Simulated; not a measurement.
# K2In2Al2O7, PBE: a self-consistent calculation at fixed positions

Program: an electronic-structure code (development build), plane waves with its own PAW datasets. The cell is a known structure type with other elements put in, then strained and with its atoms displaced. It was generated, and needn't be a real material.

## Input

Lengths are in Å, energies in eV and positions fractional. Keys for the starting density, mixing and convergence are left out.

```yaml
crystal:
  lattice:
    - [5.692414, -0.042395, 0.056832]
    - [-2.882922, 4.801305, 0.013372]
    - [0.081174, 0.06892, 7.858075]
  atoms:
    - { symbol: K, position: [0.328239, 0.668296, 0.596367] }
    - { symbol: K, position: [0.667677, 0.335072, 0.410112] }
    - { symbol: In, position: [0.337445, 0.661479, 0.151722] }
    - { symbol: In, position: [0.667127, 0.32918, 0.841859] }
    - { symbol: Al, position: [0.988667, 0.999167, 0.205761] }
    - { symbol: Al, position: [0.002699, 0.994496, 0.786477] }
    - { symbol: O, position: [0.168303, 0.838613, 0.290521] }
    - { symbol: O, position: [0.16967, 0.345803, 0.293441] }
    - { symbol: O, position: [0.668052, 0.839357, 0.284489] }
    - { symbol: O, position: [0.841533, 0.177234, 0.709164] }
    - { symbol: O, position: [0.333257, 0.164843, 0.708436] }
    - { symbol: O, position: [0.831228, 0.663307, 0.712399] }
    - { symbol: O, position: [0.006844, 0.004131, 0.999335] }
kpoints:
  mp_grid: { grid: [4, 4, 3], shift: [0.0, 0.5, 0.0] }
magnetization:
  spin_polarized: false
scf:
  occupations: { method: fermi_dirac, width: 0.0727 }
  lower_state_search: "off"
hamiltonian:
  pseudopotentials: { kind: paw }
  xc: pbe
basis:
  ecutwfc: 420
```

## Result

- Free energy: -19322.3106 eV per cell, -1486.3316 eV per atom (its zero depends on the PAW datasets)
- Energy extrapolated to zero smearing: -19322.2937 eV per cell
- Valence electrons: 92
- k-points at the start of the run: 24
- Spin: not polarised

Electrons near each atom are the smooth valence density's integral over a sphere (radii in Å: K 1.40, In 1.40, Al 1.40, O 0.95). The spheres may overlap, only waves up to 11 Å⁻¹ are summed, and the values aren't ionic charges.

| Atom | Electrons |
|---|---|
| K 1 | 7.85 |
| K 2 | 7.85 |
| In 3 | 12.08 |
| In 4 | 12.16 |
| Al 5 | 5.10 |
| Al 6 | 5.07 |
| O 7 | 5.69 |
| O 8 | 5.77 |
| O 9 | 5.81 |
| O 10 | 5.75 |
| O 11 | 5.78 |
| O 12 | 5.82 |
| O 13 | 5.90 |

Long-wave Fourier components of the smooth valence density, as its integral over the cell times exp(-iG·r), in electrons:

| h k l | d, Å | Re | Im |
|---|---|---|---|
| 0 0 1 | 7.856 | -2.17 | 0.57 |
| 1 -1 0 | 4.923 | -3.31 | 0.25 |
| 1 0 0 | 4.857 | -2.75 | -0.28 |
| 0 1 0 | 4.779 | -3.26 | -0.48 |
| 1 -1 1 | 4.188 | 22.2 | -0.07 |
| 1 0 1 | 4.181 | -11.5 | 0.34 |
| 1 -1 -1 | 4.156 | -11.5 | 1.43 |
| 0 1 1 | 4.115 | 21.3 | 0.35 |
| 1 0 -1 | 4.083 | 20.1 | -0.48 |
| 0 1 -1 | 4.051 | -11.3 | 0.56 |
| 0 0 2 | 3.928 | -26.0 | -0.61 |
| 1 0 2 | 3.095 | -16.0 | -0.19 |
| 1 -1 2 | 3.083 | 17.7 | -0.40 |
| 0 1 2 | 3.061 | 17.6 | 0.17 |

This state isn't known to be the ground state.
